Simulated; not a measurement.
# O, r2SCAN: a self-consistent calculation at fixed positions

Program: an electronic-structure code (development build), plane waves with its own PAW datasets. The system is an isolated atom, molecule or cluster in a periodic box.

## Input

Lengths are in Å, energies in eV and positions fractional. Keys for the starting density, mixing and convergence are left out.

```yaml
crystal:
  lattice:
    - [11.704473, 0.0, 0.0]
    - [0.0, 11.756369, 0.0]
    - [0.0, 0.0, 10.337609]
  atoms:
    - { symbol: O, position: [0.053461, 0.450003, 0.802113] }
kpoints:
  mp_grid: { grid: [1, 1, 1], shift: [0.0, 0.0, 0.0] }
magnetization:
  spin_polarized: false
scf:
  occupations: { method: methfessel_paxton, width: 0.0483 }
  lower_state_search: "off"
hamiltonian:
  pseudopotentials: { kind: paw }
  xc: r2scan
basis:
  ecutwfc: 500
```

## Result

- Free energy: -560.2984 eV per cell, -560.2984 eV per atom (its zero depends on the PAW datasets)
- Energy extrapolated to zero smearing: -560.2894 eV per cell
- Valence electrons: 6
- k-points at the start of the run: 1
- Spin: not polarised

Electrons near each atom are the smooth valence density's integral over a sphere (radii in Å: O 0.95). The spheres may overlap, only waves up to 11 Å⁻¹ are summed, and the values aren't ionic charges.

| Atom | Electrons |
|---|---|
| O 1 | 5.02 |

Long-wave Fourier components of the smooth valence density, as its integral over the cell times exp(-iG·r), in electrons:

| h k l | d, Å | Re | Im |
|---|---|---|---|
| 0 1 0 | 11.756 | -5.56 | -1.81 |
| 1 0 0 | 11.704 | 5.52 | -1.93 |
| 0 0 1 | 10.338 | 1.87 | 5.50 |
| 1 1 0 | 8.295 | -5.70 | 0.12 |
| 1 -1 0 | 8.295 | -4.54 | 3.45 |
| 0 1 1 | 7.763 | -0.08 | -5.66 |
| 0 1 -1 | 7.763 | -3.39 | 4.54 |
| 1 0 1 | 7.748 | 3.48 | 4.46 |
| 1 0 -1 | 7.748 | -0.05 | -5.66 |
| 1 1 1 | 6.470 | -1.89 | -5.19 |
| 1 1 -1 | 6.470 | -1.66 | 5.26 |
| 1 -1 1 | 6.470 | -4.58 | -3.09 |
| 1 -1 -1 | 6.470 | 1.75 | 5.24 |
| 0 2 0 | 5.878 | 4.39 | 3.19 |

This state isn't known to be the ground state.
